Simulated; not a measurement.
# Cu12La12Mg6, r2SCAN: a self-consistent calculation at fixed positions

Program: an electronic-structure code (development build), plane waves with its own PAW datasets. The cell is a slab in vacuum. It was generated, and needn't be a real material.

## Input

Lengths are in Å, energies in eV and positions fractional. Keys for the starting density, mixing and convergence are left out.

```yaml
crystal:
  lattice:
    - [7.536606, 0.0, 0.0]
    - [-0.105108, -7.626099, 0.0]
    - [0.0, 0.0, 21.154462]
  atoms:
    - { symbol: Cu, position: [0.892605, 0.385401, 0.140353] }
    - { symbol: Cu, position: [0.915837, 0.392271, 0.314031] }
    - { symbol: Cu, position: [0.903985, 0.383227, 0.507032] }
    - { symbol: Cu, position: [0.376511, 0.126849, 0.140697] }
    - { symbol: Cu, position: [0.39376, 0.139078, 0.311603] }
    - { symbol: Cu, position: [0.429376, 0.142622, 0.509992] }
    - { symbol: Cu, position: [0.117296, 0.613408, 0.141799] }
    - { symbol: Cu, position: [0.13257, 0.59067, 0.32975] }
    - { symbol: Cu, position: [0.173967, 0.639925, 0.52048] }
    - { symbol: Cu, position: [0.6332, 0.892861, 0.132983] }
    - { symbol: Cu, position: [0.657015, 0.893618, 0.315955] }
    - { symbol: Cu, position: [0.6437, 0.898469, 0.50145] }
    - { symbol: La, position: [0.693419, 0.187461, 0.047828] }
    - { symbol: La, position: [0.674142, 0.17098, 0.225781] }
    - { symbol: La, position: [0.691992, 0.16309, 0.41421] }
    - { symbol: La, position: [0.185487, 0.327325, 0.043714] }
    - { symbol: La, position: [0.222297, 0.313354, 0.225205] }
    - { symbol: La, position: [0.21855, 0.321295, 0.413794] }
    - { symbol: La, position: [0.311835, 0.859573, 0.048851] }
    - { symbol: La, position: [0.363459, 0.817324, 0.221729] }
    - { symbol: La, position: [0.34249, 0.801655, 0.404024] }
    - { symbol: La, position: [0.837479, 0.661677, 0.049418] }
    - { symbol: La, position: [0.868743, 0.713667, 0.230218] }
    - { symbol: La, position: [0.844524, 0.677688, 0.415164] }
    - { symbol: Mg, position: [0.013081, 0.999415, 0.135244] }
    - { symbol: Mg, position: [0.012862, 0.047598, 0.319944] }
    - { symbol: Mg, position: [0.022969, 0.01618, 0.502201] }
    - { symbol: Mg, position: [0.517978, 0.495409, 0.141833] }
    - { symbol: Mg, position: [0.536821, 0.517942, 0.314208] }
    - { symbol: Mg, position: [0.55084, 0.510894, 0.50452] }
kpoints:
  mp_grid: { grid: [3, 3, 1], shift: [0.5, 0.5, 0.0] }
magnetization:
  spin_polarized: false
scf:
  occupations: { method: fermi_dirac }
  lower_state_search: "off"
hamiltonian:
  pseudopotentials: { kind: paw }
  xc: r2scan
basis:
  ecutwfc: 500
```

## Result

- Free energy: -166304.4220 eV per cell, -5543.4807 eV per atom (its zero depends on the PAW datasets)
- Energy extrapolated to zero smearing: -166303.9471 eV per cell
- Valence electrons: 420
- k-points at the start of the run: 5
- Spin: not polarised

Electrons near each atom are the smooth valence density's integral over a sphere (radii in Å: Cu 1.40, La 1.40, Mg 1.40). The spheres may overlap, only waves up to 11 Å⁻¹ are summed, and the values aren't ionic charges.

| Atom | Electrons |
|---|---|
| Cu 1 | 18.66 |
| Cu 2 | 18.65 |
| Cu 3 | 18.29 |
| Cu 4 | 18.83 |
| Cu 5 | 18.69 |
| Cu 6 | 18.36 |
| Cu 7 | 18.71 |
| Cu 8 | 18.75 |
| Cu 9 | 18.18 |
| Cu 10 | 18.69 |
| Cu 11 | 18.66 |
| Cu 12 | 18.42 |
| La 13 | 8.22 |
| La 14 | 8.32 |
| La 15 | 8.27 |
| La 16 | 8.20 |
| La 17 | 8.42 |
| La 18 | 8.24 |
| La 19 | 8.22 |
| La 20 | 8.29 |
| La 21 | 8.25 |
| La 22 | 8.21 |
| La 23 | 8.31 |
| La 24 | 8.22 |
| Mg 25 | 9.04 |
| Mg 26 | 8.98 |
| Mg 27 | 8.80 |
| Mg 28 | 9.00 |
| Mg 29 | 8.99 |
| Mg 30 | 8.83 |

Long-wave Fourier components of the smooth valence density, as its integral over the cell times exp(-iG·r), in electrons:

| h k l | d, Å | Re | Im |
|---|---|---|---|
| 0 0 1 | 21.154 | -62.2 | -233 |
| 0 0 2 | 10.577 | 27.4 | -30.8 |
| 0 1 0 | 7.626 | -1.13 | -9.94 |
| 1 0 0 | 7.536 | 0.36 | 1.42 |
| 0 1 1 | 7.174 | -3.61 | 0.36 |
| 0 1 -1 | 7.174 | 10.2 | -0.08 |
| 1 0 1 | 7.099 | 5.71 | -3.82 |
| 1 0 -1 | 7.099 | 3.08 | -0.51 |
| 0 0 3 | 7.051 | -71.3 | -36.4 |
| 0 1 2 | 6.186 | 2.13 | -0.49 |
| 0 1 -2 | 6.186 | 1.31 | 4.96 |
| 1 0 2 | 6.138 | -4.81 | 3.18 |
| 1 0 -2 | 6.138 | 0.96 | 2.17 |
| 1 -1 0 | 5.398 | -71.8 | 9.58 |

This state isn't known to be the ground state.
